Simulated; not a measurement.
# Se4Pr2Rb2, PBE +U: a self-consistent calculation at fixed positions

Program: an electronic-structure code (development build), plane waves with its own PAW datasets. The cell is strained, with displaced atoms. It was generated, and needn't be a real material.

## Input

Lengths are in Å, energies in eV and positions fractional. Keys for the starting density, mixing and convergence are left out.

```yaml
crystal:
  lattice:
    - [6.734378, 4.087839, -0.116739]
    - [-2.039494, 3.732251, -0.049984]
    - [-2.202612, 1.045346, 7.679334]
  atoms:
    - { symbol: Se, position: [0.106919, 0.72232, 0.707264], spin: 0.0 }
    - { symbol: Se, position: [0.637, 0.166301, 0.726081], spin: 0.0 }
    - { symbol: Se, position: [0.356101, 0.790034, 0.375536], spin: 0.0 }
    - { symbol: Se, position: [0.913586, 0.382757, 0.284432], spin: 0.0 }
    - { symbol: Pr, position: [0.184161, 0.297954, 0.545775], spin: 2.0 }
    - { symbol: Pr, position: [0.743639, 0.682532, 0.495998], spin: 2.0 }
    - { symbol: Rb, position: [0.962401, 0.993293, 0.952974], spin: 0.0 }
    - { symbol: Rb, position: [0.488102, 0.559749, 0.991616], spin: 0.0 }
kpoints:
  mp_grid: { grid: [3, 5, 3], shift: [0.5, 0.0, 0.0] }
magnetization:
  spin_polarized: true
scf:
  occupations: { method: fermi_dirac }
hamiltonian:
  pseudopotentials: { kind: paw }
  xc: pbe
  hubbard:
    projectors: all-electron-ortho-atomic
    sites: [{ species: Pr, l: f, u_eff: 2.23 }]
basis:
  ecutwfc: 420
```

## Result

- Free energy: -42289.9623 eV per cell, -5286.2453 eV per atom (its zero depends on the PAW datasets)
- Energy extrapolated to zero smearing: -42289.9591 eV per cell
- Valence electrons: 108
- k-points at the start of the run: 23
- Spin: collinear
- Total spin moment of the cell: about 4.0 μB

Electrons near each atom are the smooth valence density's integral over a sphere (radii in Å: Se 1.40, Pr 1.40, Rb 1.40). The spheres may overlap, only waves up to 11 Å⁻¹ are summed, and the values aren't ionic charges. The spin moments are the program's own, from other spheres that don't overlap.

| Atom | Electrons | Spin moment, μB |
|---|---|---|
| Se 1 | 15.36 | -0.02 |
| Se 2 | 15.11 | -0.03 |
| Se 3 | 15.06 | -0.04 |
| Se 4 | 15.14 | -0.03 |
| Pr 5 | 10.64 | 1.93 |
| Pr 6 | 10.35 | 2.00 |
| Rb 7 | 7.55 | 0.00 |
| Rb 8 | 7.47 | 0.00 |

Long-wave Fourier components of the smooth valence density, as its integral over the cell times exp(-iG·r), in electrons:

| h k l | d, Å | Re | Im |
|---|---|---|---|
| 1 0 0 | 7.717 | 9.39 | 0.11 |
| 0 0 1 | 7.681 | -26.9 | 9.59 |
| 1 0 -1 | 6.074 | -1.19 | 8.63 |
| 1 0 1 | 4.976 | -2.23 | 5.38 |
| 0 1 0 | 4.118 | -7.38 | 7.38 |
| 0 1 1 | 4.071 | 6.35 | 5.81 |
| 2 0 0 | 3.858 | 1.58 | -4.21 |
| 0 0 2 | 3.840 | -10.7 | 7.57 |
| 1 1 0 | 3.780 | 10.6 | -3.32 |
| 2 0 -1 | 3.757 | -22.0 | 5.28 |
| 1 0 -2 | 3.745 | -10.3 | -0.88 |
| 1 -1 -1 | 3.621 | -1.31 | -2.03 |
| 1 1 1 | 3.580 | -24.3 | 16.2 |
| 1 -1 0 | 3.502 | -22.8 | 2.03 |

This state isn't known to be the ground state. An open f shell has many self-consistent states, and a run often ends in a higher one.
